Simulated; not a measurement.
# Ni2Ga2Cl8, r2SCAN: a self-consistent calculation at fixed positions

Program: an electronic-structure code (development build), plane waves with its own PAW datasets. The cell is a known structure type with other elements put in, then strained and with its atoms displaced. It was generated, and needn't be a real material.

## Input

Lengths are in Å, energies in eV and positions fractional. Keys for the starting density, mixing and convergence are left out.

```yaml
crystal:
  lattice:
    - [5.252099, -0.032643, -0.055274]
    - [-0.032643, 5.273774, -0.024761]
    - [-0.104184, -0.04667, 10.062175]
  atoms:
    - { symbol: Ni, position: [0.028801, 0.987629, 0.496669] }
    - { symbol: Ni, position: [0.976945, 0.993718, 0.004655] }
    - { symbol: Ga, position: [0.981341, 0.505008, 0.256838] }
    - { symbol: Ga, position: [0.508246, 0.975479, 0.745642] }
    - { symbol: Cl, position: [0.235169, 0.256287, 0.375373] }
    - { symbol: Cl, position: [0.244062, 0.76779, 0.623024] }
    - { symbol: Cl, position: [0.776008, 0.742041, 0.38242] }
    - { symbol: Cl, position: [0.706286, 0.230808, 0.615062] }
    - { symbol: Cl, position: [0.232845, 0.721501, 0.119819] }
    - { symbol: Cl, position: [0.244925, 0.242364, 0.871631] }
    - { symbol: Cl, position: [0.773132, 0.265297, 0.13067] }
    - { symbol: Cl, position: [0.732476, 0.749854, 0.87942] }
kpoints:
  mp_grid: { grid: [4, 4, 2], shift: [0.0, 0.0, 0.0] }
magnetization:
  spin_polarized: false
scf:
  occupations: { method: fermi_dirac }
  lower_state_search: "off"
hamiltonian:
  pseudopotentials: { kind: paw }
  xc: r2scan
basis:
  ecutwfc: 500
```

## Result

- Free energy: -27949.4020 eV per cell, -2329.1168 eV per atom (its zero depends on the PAW datasets)
- Energy extrapolated to zero smearing: -27949.1624 eV per cell
- Valence electrons: 118
- k-points at the start of the run: 20
- Spin: not polarised

Electrons near each atom are the smooth valence density's integral over a sphere (radii in Å: Ni 1.38, Ga 1.40, Cl 1.28). The spheres may overlap, only waves up to 11 Å⁻¹ are summed, and the values aren't ionic charges.

| Atom | Electrons |
|---|---|
| Ni 1 | 17.98 |
| Ni 2 | 17.68 |
| Ga 3 | 12.67 |
| Ga 4 | 12.46 |
| Cl 5 | 6.34 |
| Cl 6 | 6.45 |
| Cl 7 | 6.40 |
| Cl 8 | 6.28 |
| Cl 9 | 6.28 |
| Cl 10 | 6.23 |
| Cl 11 | 6.40 |
| Cl 12 | 6.34 |

Long-wave Fourier components of the smooth valence density, as its integral over the cell times exp(-iG·r), in electrons:

| h k l | d, Å | Re | Im |
|---|---|---|---|
| 0 0 1 | 10.060 | -1.41 | -1.03 |
| 0 1 0 | 5.273 | 31.7 | 3.80 |
| 1 0 0 | 5.251 | 33.0 | 0.83 |
| 0 0 2 | 5.030 | 11.5 | 0.09 |
| 1 0 -1 | 4.696 | -0.76 | 29.8 |
| 0 1 -1 | 4.689 | 0.46 | -23.1 |
| 0 1 1 | 4.652 | -2.91 | 22.5 |
| 1 0 1 | 4.615 | 1.74 | -20.2 |
| 1 -1 0 | 3.744 | 9.61 | -2.46 |
| 1 1 0 | 3.698 | 9.06 | 0.34 |
| 1 0 -2 | 3.671 | 28.8 | -3.42 |
| 0 1 -2 | 3.657 | 29.3 | 2.52 |
| 0 1 2 | 3.623 | 29.3 | -0.70 |
| 1 0 2 | 3.595 | 28.7 | 0.23 |

This state isn't known to be the ground state.
